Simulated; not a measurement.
# SiCo2Mn, HSE06: a self-consistent calculation at fixed positions

Program: an electronic-structure code (development build), plane waves with its own PAW datasets. The cell matches entry 1539797 of the Crystallography Open Database, at 0.993 times its volume per atom.

## Input

Lengths are in Å, energies in eV and positions fractional. Keys for the starting density, mixing and convergence are left out.

```yaml
crystal:
  lattice:
    - [0.0, 2.803146, 2.803146]
    - [2.803146, 0.0, 2.803146]
    - [2.803146, 2.803146, 0.0]
  atoms:
    - { symbol: Si, position: [0.5, 0.5, 0.5] }
    - { symbol: Co, position: [0.25, 0.25, 0.25] }
    - { symbol: Co, position: [0.75, 0.75, 0.75] }
    - { symbol: Mn, position: [0.0, 0.0, 0.0] }
kpoints:
  mp_grid: { grid: [3, 3, 3], shift: [0, 0, 0] }
magnetization:
  spin_polarized: false
scf:
  occupations: { method: fermi_dirac }
hamiltonian:
  pseudopotentials: { kind: paw }
  xc: hse06
basis:
  ecutwfc: 420
```

## Result

The hybrid ran on the mesh above. Its free energy and density were then corrected to a 6×6×6 mesh, by adding the change that a PBE run showed between the two meshes.

- Free energy: -14779.1338 eV per cell, -3694.7835 eV per atom (its zero depends on the PAW datasets)
- Valence electrons: 53
- k-points at the start of the run: 4
- Spin: not polarised

Electrons near each atom are the smooth valence density's integral over a sphere (radii in Å: Si 1.40, Co 1.39, Mn 1.40). The spheres may overlap, only waves up to 11 Å⁻¹ are summed, and the values aren't ionic charges.

| Atom | Electrons |
|---|---|
| Si 1 | 3.86 |
| Co 2 | 17.27 |
| Co 3 | 17.27 |
| Mn 4 | 14.91 |

Long-wave Fourier components of the smooth valence density, as its integral over the cell times exp(-iG·r), in electrons:

| h k l | d, Å | Re | Im |
|---|---|---|---|
| 0 0 1 | 3.237 | 9.57 | 0.00 |
| 0 1 0 | 3.237 | 9.57 | 0.00 |
| 1 0 0 | 3.237 | 9.57 | 0.00 |
| 1 1 1 | 3.237 | 9.57 | 0.00 |
| 0 1 1 | 2.803 | -13.7 | 0.00 |
| 1 0 1 | 2.803 | -13.7 | 0.00 |
| 1 1 0 | 2.803 | -13.7 | 0.00 |
| 0 1 -1 | 1.982 | 26.4 | 0.00 |
| 1 0 -1 | 1.982 | 26.4 | 0.00 |
| 1 1 2 | 1.982 | 26.4 | 0.00 |
| 1 2 1 | 1.982 | 26.4 | 0.00 |
| 1 -1 0 | 1.982 | 26.4 | 0.00 |
| 2 1 1 | 1.982 | 26.4 | 0.00 |
| 0 1 2 | 1.690 | 6.31 | 0.00 |

A later search on this cell and these settings reached a state 76 meV per atom lower, so the state above isn't the ground state.
